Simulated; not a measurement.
# Ag3Sb3, a composed functional: a self-consistent calculation at fixed positions

Program: an electronic-structure code (development build), plane waves with its own PAW datasets. The cell is a slab in vacuum. It was generated, and needn't be a real material.

## Input

Lengths are in Å, energies in eV and positions fractional. Keys for the starting density, mixing and convergence are left out.

```yaml
crystal:
  lattice:
    - [4.164857, 0.0, 0.0]
    - [0.117669, -3.340638, 0.0]
    - [0.0, 0.0, 25.47626057]
  atoms:
    - { symbol: Ag, position: [0.981008, 0.97312, 0.39933605] }
    - { symbol: Ag, position: [0.981022, 0.982427, 0.53529653] }
    - { symbol: Ag, position: [0.950535, 0.979762, 0.66635606] }
    - { symbol: Sb, position: [0.513844, 0.477471, 0.33364394] }
    - { symbol: Sb, position: [0.497505, 0.463902, 0.46343209] }
    - { symbol: Sb, position: [0.4805, 0.494987, 0.59727532] }
kpoints:
  mp_grid: { grid: [4, 5, 1], shift: [0.0, 0.0, 0.0] }
magnetization:
  spin_polarized: false
scf:
  occupations: { method: gaussian, width: 0.0268 }
  lower_state_search: "off"
hamiltonian:
  pseudopotentials: { kind: paw }
  xc: { exchange: r2scan, correlation: pbesol }
efield:
  axis: 3
  dipole_correction: true
  amplitude: -0.066
basis:
  ecutwfc: 500
```

## Result

- Free energy: -42359.5967 eV per cell, -7059.9328 eV per atom (its zero depends on the PAW datasets)
- Energy extrapolated to zero smearing: -42359.5955 eV per cell
- Valence electrons: 102
- k-points at the start of the run: 11
- Spin: not polarised

Electrons near each atom are the smooth valence density's integral over a sphere (radii in Å: Ag 1.40, Sb 1.40). The spheres may overlap, only waves up to 11 Å⁻¹ are summed, and the values aren't ionic charges.

| Atom | Electrons |
|---|---|
| Ag 1 | 17.95 |
| Ag 2 | 17.94 |
| Ag 3 | 17.85 |
| Sb 4 | 12.88 |
| Sb 5 | 12.96 |
| Sb 6 | 12.96 |

Long-wave Fourier components of the smooth valence density, as its integral over the cell times exp(-iG·r), in electrons:

| h k l | d, Å | Re | Im |
|---|---|---|---|
| 0 0 1 | 25.476 | -77.2 | 1.61 |
| 0 0 2 | 12.738 | 23.8 | -1.01 |
| 0 0 3 | 8.492 | 16.3 | -1.31 |
| 0 0 4 | 6.369 | -20.6 | 2.14 |
| 0 0 5 | 5.095 | 2.19 | 1.21 |
| 0 0 6 | 4.246 | 10.5 | -7.54 |
| 1 0 0 | 4.162 | 11.6 | 7.68 |
| 1 0 1 | 4.108 | -10.6 | 7.75 |
| 1 0 -1 | 4.108 | -7.10 | -17.2 |
| 1 0 2 | 3.956 | 3.83 | -9.71 |
| 1 0 -2 | 3.956 | 1.72 | 7.35 |
| 1 0 3 | 3.737 | 3.78 | -3.53 |
| 1 0 -3 | 3.737 | 0.46 | 12.2 |
| 0 0 7 | 3.639 | -4.18 | 12.0 |

This state isn't known to be the ground state.
